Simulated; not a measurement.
# Sr4Ga2Ta2O12, r2SCAN: a self-consistent calculation at fixed positions

Program: an electronic-structure code (development build), plane waves with its own PAW datasets. The cell is a slab in vacuum. It was generated, and needn't be a real material.

## Input

Lengths are in Å, energies in eV and positions fractional. Keys for the starting density, mixing and convergence are left out.

```yaml
crystal:
  lattice:
    - [5.523749, 0.0, 0.0]
    - [-0.339336, -5.616495, 0.0]
    - [0.0, 0.0, 16.421365]
  atoms:
    - { symbol: Sr, position: [0.136456, 0.645044, 0.180999] }
    - { symbol: Sr, position: [0.656943, 0.141375, 0.416552] }
    - { symbol: Sr, position: [0.63636, 0.147891, 0.189149] }
    - { symbol: Sr, position: [0.151116, 0.630291, 0.421072] }
    - { symbol: Ga, position: [0.138868, 0.137351, 0.063494] }
    - { symbol: Ga, position: [0.649695, 0.642268, 0.308242] }
    - { symbol: Ta, position: [0.627125, 0.625196, 0.065019] }
    - { symbol: Ta, position: [0.126086, 0.135048, 0.30141] }
    - { symbol: O, position: [0.384428, 0.902251, 0.068997] }
    - { symbol: O, position: [0.869977, 0.386241, 0.307849] }
    - { symbol: O, position: [0.90053, 0.363859, 0.06192] }
    - { symbol: O, position: [0.412947, 0.875756, 0.309293] }
    - { symbol: O, position: [0.387998, 0.379118, 0.0696] }
    - { symbol: O, position: [0.879157, 0.881876, 0.307916] }
    - { symbol: O, position: [0.634906, 0.643386, 0.180897] }
    - { symbol: O, position: [0.163759, 0.147969, 0.422698] }
    - { symbol: O, position: [0.877184, 0.88367, 0.052287] }
    - { symbol: O, position: [0.39643, 0.383822, 0.291879] }
    - { symbol: O, position: [0.125786, 0.114367, 0.181862] }
    - { symbol: O, position: [0.625556, 0.614672, 0.42382] }
kpoints:
  mp_grid: { grid: [3, 3, 1], shift: [0.5, 0.0, 0.0] }
magnetization:
  spin_polarized: false
scf:
  occupations: { method: fermi_dirac }
  lower_state_search: "off"
hamiltonian:
  pseudopotentials: { kind: paw }
  xc: r2scan
basis:
  ecutwfc: 500
```

## Result

- Free energy: -48535.1808 eV per cell, -2426.7590 eV per atom (its zero depends on the PAW datasets)
- Energy extrapolated to zero smearing: -48535.1808 eV per cell
- Valence electrons: 164
- k-points at the start of the run: 5
- Spin: not polarised

Electrons near each atom are the smooth valence density's integral over a sphere (radii in Å: Sr 1.40, Ga 1.40, Ta 1.40, O 0.95). The spheres may overlap, only waves up to 11 Å⁻¹ are summed, and the values aren't ionic charges.

| Atom | Electrons |
|---|---|
| Sr 1 | 8.02 |
| Sr 2 | 8.03 |
| Sr 3 | 8.04 |
| Sr 4 | 7.98 |
| Ga 5 | 12.95 |
| Ga 6 | 13.46 |
| Ta 7 | 11.70 |
| Ta 8 | 11.80 |
| O 9 | 5.70 |
| O 10 | 5.79 |
| O 11 | 5.70 |
| O 12 | 5.75 |
| O 13 | 5.84 |
| O 14 | 5.89 |
| O 15 | 5.79 |
| O 16 | 5.69 |
| O 17 | 5.73 |
| O 18 | 5.80 |
| O 19 | 5.81 |
| O 20 | 5.66 |

Long-wave Fourier components of the smooth valence density, as its integral over the cell times exp(-iG·r), in electrons:

| h k l | d, Å | Re | Im |
|---|---|---|---|
| 0 0 1 | 16.421 | 14.1 | -109 |
| 0 0 2 | 8.211 | -7.30 | -0.89 |
| 0 1 0 | 5.617 | -0.03 | -1.53 |
| 1 0 0 | 5.514 | -1.29 | 1.59 |
| 0 0 3 | 5.474 | 26.4 | -36.7 |
| 0 1 1 | 5.314 | 2.59 | -1.80 |
| 0 1 -1 | 5.314 | 2.99 | -2.44 |
| 1 0 1 | 5.227 | 4.28 | -0.76 |
| 1 0 -1 | 5.227 | -0.04 | -4.57 |
| 0 1 2 | 4.636 | -1.88 | -4.21 |
| 0 1 -2 | 4.636 | 3.18 | -0.43 |
| 1 0 2 | 4.577 | -2.87 | -4.86 |
| 1 0 -2 | 4.577 | 7.37 | -2.27 |
| 0 0 4 | 4.105 | -5.36 | -34.1 |

This state isn't known to be the ground state.
